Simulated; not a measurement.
# O2Bi2F2Ca2, a composed functional: a self-consistent calculation at fixed positions

Program: an electronic-structure code (development build), plane waves with its own PAW datasets. The cell is strained, with displaced atoms. It was generated, and needn't be a real material.

## Input

Lengths are in Å, energies in eV and positions fractional. Keys for the starting density, mixing and convergence are left out.

```yaml
crystal:
  lattice:
    - [2.661928, 2.679544, -0.011802]
    - [2.676109, -2.693725, 0.056233]
    - [-0.112652, 0.172498, -13.637859]
  atoms:
    - { symbol: O, position: [0.274665, 0.258895, 0.007676] }
    - { symbol: O, position: [0.76402, 0.689086, 0.010669] }
    - { symbol: Bi, position: [0.258284, 0.660518, 0.905188] }
    - { symbol: Bi, position: [0.77534, 0.166546, 0.096249] }
    - { symbol: F, position: [0.224158, 0.253213, 0.49819] }
    - { symbol: F, position: [0.817444, 0.848489, 0.516622] }
    - { symbol: Ca, position: [0.255864, 0.734516, 0.598164] }
    - { symbol: Ca, position: [0.697013, 0.288687, 0.384798] }
kpoints:
  mp_grid: { grid: [5, 5, 2], shift: [0.0, 0.5, 0.0] }
magnetization:
  spin_polarized: false
scf:
  occupations: { method: fermi_dirac }
  lower_state_search: "off"
hamiltonian:
  pseudopotentials: { kind: paw }
  xc: { exchange: { rpw86: 0.19, pbe: 0.81 }, correlation: vwn5 }
basis:
  ecutwfc: 420
```

## Result

- Free energy: -31500.7019 eV per cell, -3937.5877 eV per atom (its zero depends on the PAW datasets)
- Energy extrapolated to zero smearing: -31500.6670 eV per cell
- Valence electrons: 76
- k-points at the start of the run: 26
- Spin: not polarised

Electrons near each atom are the smooth valence density's integral over a sphere (radii in Å: O 0.95, Bi 1.40, F 0.96, Ca 1.40). The spheres may overlap, only waves up to 11 Å⁻¹ are summed, and the values aren't ionic charges.

| Atom | Electrons |
|---|---|
| O 1 | 5.73 |
| O 2 | 5.72 |
| Bi 3 | 12.75 |
| Bi 4 | 12.79 |
| F 5 | 6.75 |
| F 6 | 6.76 |
| Ca 7 | 8.55 |
| Ca 8 | 8.34 |

Long-wave Fourier components of the smooth valence density, as its integral over the cell times exp(-iG·r), in electrons:

| h k l | d, Å | Re | Im |
|---|---|---|---|
| 0 0 1 | 13.633 | 6.84 | -0.95 |
| 0 0 2 | 6.817 | 37.6 | -2.13 |
| 0 0 3 | 4.544 | -0.88 | 1.02 |
| 0 1 0 | 3.796 | -1.29 | -1.43 |
| 1 0 0 | 3.777 | 1.80 | -0.94 |
| 0 1 -1 | 3.685 | 13.3 | 4.44 |
| 1 0 1 | 3.646 | 16.4 | 1.49 |
| 1 0 -1 | 3.634 | -18.8 | 0.69 |
| 0 1 1 | 3.629 | -21.3 | -4.22 |
| 0 0 4 | 3.408 | -3.12 | -6.58 |
| 0 1 -2 | 3.359 | 1.85 | 9.56 |
| 1 0 2 | 3.312 | 9.06 | -5.95 |
| 1 0 -2 | 3.295 | -3.15 | 1.86 |
| 0 1 2 | 3.275 | -0.55 | -9.69 |

This state isn't known to be the ground state.
